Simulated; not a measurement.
# Pd3V, PBE: a self-consistent calculation at fixed positions

Program: an electronic-structure code (development build), plane waves with its own PAW datasets. The cell matches entry 2311010 of the Crystallography Open Database, at 0.986 times its volume per atom.

## Input

Lengths are in Å, energies in eV and positions fractional. Keys for the starting density, mixing and convergence are left out.

```yaml
crystal:
  lattice:
    - [0.0, 3.829096, 0.0]
    - [3.829096, 0.0, 0.0]
    - [1.914548, 1.914548, -3.858459]
  atoms:
    - { symbol: Pd, position: [0.5, 0.5, 0.0] }
    - { symbol: Pd, position: [0.75, 0.25, 0.5] }
    - { symbol: Pd, position: [0.25, 0.75, 0.5] }
    - { symbol: V, position: [0.0, 0.0, 0.0] }
kpoints:
  mp_grid: { grid: [5, 5, 5], shift: [0.0, 0.0, 0.0] }
magnetization:
  spin_polarized: false
scf:
  occupations: { method: fermi_dirac }
  lower_state_search: "off"
hamiltonian:
  pseudopotentials: { kind: paw }
  xc: pbe
basis:
  ecutwfc: 420
```

## Result

- Free energy: -23831.9789 eV per cell, -5957.9947 eV per atom (its zero depends on the PAW datasets)
- Energy extrapolated to zero smearing: -23831.9211 eV per cell
- Valence electrons: 67
- k-points at the start of the run: 18
- Spin: not polarised

Electrons near each atom are the smooth valence density's integral over a sphere (radii in Å: Pd 1.40, V 1.40). The spheres may overlap, only waves up to 11 Å⁻¹ are summed, and the values aren't ionic charges.

| Atom | Electrons |
|---|---|
| Pd 1 | 17.53 |
| Pd 2 | 17.51 |
| Pd 3 | 17.51 |
| V 4 | 12.14 |

Long-wave Fourier components of the smooth valence density, as the integral over the cell of the density times exp(-iG·r), in electrons:

| h k l | d, Å | Re | Im |
|---|---|---|---|
| 0 0 1 | 3.858 | -4.02 | 0.00 |
| 0 1 0 | 3.430 | -3.75 | 0.00 |
| 0 1 1 | 3.430 | -3.75 | 0.00 |
| 1 0 0 | 3.430 | -3.75 | 0.00 |
| 1 0 1 | 3.430 | -3.75 | 0.00 |
| 1 1 1 | 2.708 | -2.99 | 0.00 |
| 1 -1 0 | 2.708 | -2.99 | 0.00 |
| 1 1 0 | 2.216 | 31.8 | 0.00 |
| 1 1 2 | 2.216 | 31.8 | 0.00 |
| 1 -1 1 | 2.216 | 31.8 | 0.00 |
| 1 -1 -1 | 2.216 | 31.8 | 0.00 |
| 0 1 2 | 2.135 | -2.04 | 0.00 |
| 0 1 -1 | 2.135 | -2.04 | 0.00 |
| 1 0 2 | 2.135 | -2.04 | 0.00 |

This state isn't known to be the ground state.
